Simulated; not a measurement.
# Lu2Sr2Cu2S6, a composed functional +U: a self-consistent calculation at fixed positions

Program: an electronic-structure code (development build), plane waves with its own PAW datasets. The cell is a slab in vacuum. It was generated, and needn't be a real material.

## Input

Lengths are in Å, energies in eV and positions fractional. Keys for the starting density, mixing and convergence are left out.

```yaml
crystal:
  lattice:
    - [3.904968, 0.0, 0.0]
    - [2.171436, 6.469641, 0.0]
    - [0.0, 0.0, 25.23721976]
  atoms:
    - { symbol: Lu, position: [0.995008, 0.996486, 0.63846539] }
    - { symbol: Lu, position: [0.999967, 0.998945, 0.43938255] }
    - { symbol: Sr, position: [0.746349, 0.503913, 0.54036951] }
    - { symbol: Sr, position: [0.244307, 0.487576, 0.33680414] }
    - { symbol: Cu, position: [0.474157, 0.067127, 0.53765862], spin: 1.0 }
    - { symbol: Cu, position: [0.528497, 0.940142, 0.33891783], spin: 1.0 }
    - { symbol: S, position: [0.382526, 0.270197, 0.61315367] }
    - { symbol: S, position: [0.638838, 0.7297, 0.41257107] }
    - { symbol: S, position: [0.635975, 0.732369, 0.66319586] }
    - { symbol: S, position: [0.353756, 0.275058, 0.4637343] }
    - { symbol: S, position: [0.083612, 0.850743, 0.53828771] }
    - { symbol: S, position: [0.925533, 0.151201, 0.33842668] }
kpoints:
  mp_grid: { grid: [5, 3, 1], shift: [0.0, 0.0, 0.0] }
magnetization:
  spin_polarized: true
scf:
  occupations: { method: fermi_dirac, width: 0.0273 }
hamiltonian:
  pseudopotentials: { kind: paw }
  xc: { exchange: slater, correlation: pbe }
  hubbard: { projectors: atomic, sites: [{ species: Cu, l: d, u_eff: 2.05 }] }
efield:
  axis: 3
  dipole_correction: true
basis:
  ecutwfc: 420
```

## Result

- Free energy: -53802.4837 eV per cell, -4483.5403 eV per atom (its zero depends on the PAW datasets)
- Energy extrapolated to zero smearing: -53802.4791 eV per cell
- Valence electrons: 144
- k-points at the start of the run: 8
- Spin: collinear, with every site's spin moment under 0.01 μB

Electrons near each atom are the smooth valence density's integral over a sphere (radii in Å: Lu 1.40, Sr 1.40, Cu 1.40, S 1.32). The spheres may overlap, only waves up to 11 Å⁻¹ are summed, and the values aren't ionic charges.

| Atom | Electrons |
|---|---|
| Lu 1 | 22.86 |
| Lu 2 | 22.93 |
| Sr 3 | 8.00 |
| Sr 4 | 7.98 |
| Cu 5 | 18.78 |
| Cu 6 | 18.54 |
| S 7 | 5.29 |
| S 8 | 5.29 |
| S 9 | 5.16 |
| S 10 | 5.31 |
| S 11 | 5.38 |
| S 12 | 5.31 |

Long-wave Fourier components of the smooth valence density, as its integral over the cell times exp(-iG·r), in electrons:

| h k l | d, Å | Re | Im |
|---|---|---|---|
| 0 0 1 | 25.237 | -109 | -6.86 |
| 0 0 2 | 12.619 | 34.4 | 4.23 |
| 0 0 3 | 8.412 | 23.1 | 5.09 |
| 0 1 0 | 6.470 | 65.1 | -0.45 |
| 0 0 4 | 6.309 | -29.0 | -9.21 |
| 0 1 1 | 6.267 | -48.1 | 4.16 |
| 0 1 -1 | 6.267 | -52.3 | 2.35 |
| 0 1 2 | 5.757 | 11.4 | -9.36 |
| 0 1 -2 | 5.757 | 21.7 | -8.01 |
| 0 1 3 | 5.128 | 19.3 | 8.58 |
| 0 1 -3 | 5.128 | 4.38 | 13.2 |
| 0 0 5 | 5.047 | -1.19 | 1.90 |
| 0 1 4 | 4.517 | -24.2 | 1.32 |
| 0 1 -4 | 4.517 | -11.9 | -15.8 |

This state isn't known to be the ground state.
